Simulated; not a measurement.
# P2ZrH2O6, PBE: a self-consistent calculation at fixed positions

Program: an electronic-structure code (development build), plane waves with its own PAW datasets. The cell is strained, with displaced atoms. It was generated, and needn't be a real material.

## Input

Lengths are in Å, energies in eV and positions fractional. Keys for the starting density, mixing and convergence are left out.

```yaml
crystal:
  lattice:
    - [5.250157, -0.032152, -0.046946]
    - [-2.652923, 4.798442, 0.075429]
    - [-0.048342, 0.061776, 5.713394]
  atoms:
    - { symbol: P, position: [0.330599, 0.665276, 0.29098] }
    - { symbol: P, position: [0.68402, 0.346546, 0.7] }
    - { symbol: Zr, position: [0.98504, 0.98279, 0.008778] }
    - { symbol: H, position: [0.345693, 0.697139, 0.553824] }
    - { symbol: H, position: [0.670499, 0.327784, 0.426087] }
    - { symbol: O, position: [0.174734, 0.837681, 0.238152] }
    - { symbol: O, position: [0.193357, 0.392275, 0.202369] }
    - { symbol: O, position: [0.614659, 0.812531, 0.203097] }
    - { symbol: O, position: [0.827431, 0.178506, 0.783334] }
    - { symbol: O, position: [0.797104, 0.630864, 0.78343] }
    - { symbol: O, position: [0.375607, 0.199182, 0.783566] }
kpoints:
  mp_grid: { grid: [4, 4, 3], shift: [0.0, 0.0, 0.5] }
magnetization:
  spin_polarized: false
scf:
  occupations: { method: fermi_dirac, width: 0.0355 }
  lower_state_search: "off"
hamiltonian:
  pseudopotentials: { kind: paw }
  xc: pbe
basis:
  ecutwfc: 420
```

## Result

- Free energy: -9137.8927 eV per cell, -830.7175 eV per atom (its zero depends on the PAW datasets)
- Energy extrapolated to zero smearing: -9137.8927 eV per cell
- Valence electrons: 60
- k-points at the start of the run: 26
- Spin: not polarised

Electrons near each atom are the smooth valence density's integral over a sphere (radii in Å: P 1.39, Zr 1.40, H 0.66, O 0.95). The spheres may overlap, only waves up to 11 Å⁻¹ are summed, and the values aren't ionic charges.

| Atom | Electrons |
|---|---|
| P 1 | 10.08 |
| P 2 | 9.31 |
| Zr 3 | 10.15 |
| H 4 | 0.70 |
| H 5 | 0.66 |
| O 6 | 5.95 |
| O 7 | 6.04 |
| O 8 | 6.12 |
| O 9 | 5.96 |
| O 10 | 5.99 |
| O 11 | 5.95 |

Long-wave Fourier components of the smooth valence density, as its integral over the cell times exp(-iG·r), in electrons:

| h k l | d, Å | Re | Im |
|---|---|---|---|
| 0 0 1 | 5.712 | 12.8 | -0.48 |
| 0 1 0 | 4.781 | 5.52 | 1.21 |
| 1 -1 0 | 4.624 | 6.89 | 0.36 |
| 1 0 0 | 4.579 | 5.25 | 0.68 |
| 0 1 1 | 3.706 | 22.3 | -0.47 |
| 1 -1 -1 | 3.640 | -3.13 | 0.48 |
| 0 1 -1 | 3.628 | -6.45 | 1.06 |
| 1 0 -1 | 3.581 | 22.0 | 1.24 |
| 1 0 1 | 3.564 | -6.64 | 0.66 |
| 1 -1 1 | 3.550 | 21.7 | 2.35 |
| 0 0 2 | 2.856 | -19.4 | -0.82 |
| 1 -2 0 | 2.739 | 1.18 | -1.81 |
| 1 1 0 | 2.711 | 2.10 | 0.59 |
| 2 -1 0 | 2.625 | 0.85 | 0.24 |

This state isn't known to be the ground state.
